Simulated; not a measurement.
# Ir4As8, PBE: a self-consistent calculation at fixed positions

Program: an electronic-structure code (development build), plane waves with its own PAW datasets. The cell is a known structure type with other elements put in, at an estimated volume. It was generated, and needn't be a real material.

## Input

Lengths are in Å, energies in eV and positions fractional. Keys for the starting density, mixing and convergence are left out.

```yaml
crystal:
  lattice:
    - [5.09430991, 5.09430991, 0.0]
    - [0.0, 5.09430991, 5.09430991]
    - [5.09430991, 0.0, 5.09430991]
  atoms:
    - { symbol: Ir, position: [0.0, 0.0, 0.0] }
    - { symbol: Ir, position: [0.5, 0.5, 0.5] }
    - { symbol: Ir, position: [0.25, 0.25, 0.25] }
    - { symbol: Ir, position: [0.75, 0.75, 0.75] }
    - { symbol: As, position: [0.125, 0.125, 0.125] }
    - { symbol: As, position: [0.625, 0.625, 0.625] }
    - { symbol: As, position: [0.125, 0.625, 0.625] }
    - { symbol: As, position: [0.625, 0.125, 0.125] }
    - { symbol: As, position: [0.125, 0.625, 0.125] }
    - { symbol: As, position: [0.625, 0.125, 0.625] }
    - { symbol: As, position: [0.125, 0.125, 0.625] }
    - { symbol: As, position: [0.625, 0.625, 0.125] }
kpoints:
  mp_grid: { grid: [3, 3, 3], shift: [0.0, 0.0, 0.0] }
magnetization:
  spin_polarized: false
scf:
  occupations: { method: gaussian, width: 0.0132 }
hamiltonian:
  pseudopotentials: { kind: paw }
  xc: pbe
basis:
  ecutwfc: 420
```

## Result

- Free energy: -86581.6189 eV per cell, -7215.1349 eV per atom (its zero depends on the PAW datasets)
- Energy extrapolated to zero smearing: -86581.6165 eV per cell
- Valence electrons: 188
- k-points at the start of the run: 4
- Spin: not polarised

Electrons near each atom are the smooth valence density's integral over a sphere (radii in Å: Ir 1.40, As 1.40). The spheres may overlap, only waves up to 11 Å⁻¹ are summed, and the values aren't ionic charges.

| Atom | Electrons |
|---|---|
| Ir 1 | 16.67 |
| Ir 2 | 16.67 |
| Ir 3 | 16.67 |
| Ir 4 | 16.67 |
| As 5 | 14.47 |
| As 6 | 14.47 |
| As 7 | 14.47 |
| As 8 | 14.47 |
| As 9 | 14.47 |
| As 10 | 14.47 |
| As 11 | 14.47 |
| As 12 | 14.47 |

Long-wave Fourier components of the smooth valence density, as its integral over the cell times exp(-iG·r), in electrons:

| h k l | d, Å | Re | Im |
|---|---|---|---|
| 0 1 -1 | 3.602 | 46.4 | 0.00 |
| 1 0 -1 | 3.602 | 46.4 | 0.00 |
| 1 1 2 | 3.602 | 46.4 | 0.00 |
| 1 2 1 | 3.602 | 46.4 | 0.00 |
| 1 -1 0 | 3.602 | 46.4 | 0.00 |
| 2 1 1 | 3.602 | 46.4 | 0.00 |
| 0 0 2 | 2.941 | 0.00 | -78.6 |
| 0 2 0 | 2.941 | 0.00 | -78.6 |
| 2 0 0 | 2.941 | 0.00 | -78.6 |
| 2 2 2 | 2.941 | 0.00 | 78.6 |
| 0 2 2 | 2.547 | -38.1 | 0.00 |
| 2 0 2 | 2.547 | -38.1 | 0.00 |
| 2 2 0 | 2.547 | -38.1 | 0.00 |
| 1 0 3 | 2.080 | 23.9 | 0.00 |

This state isn't known to be the ground state.
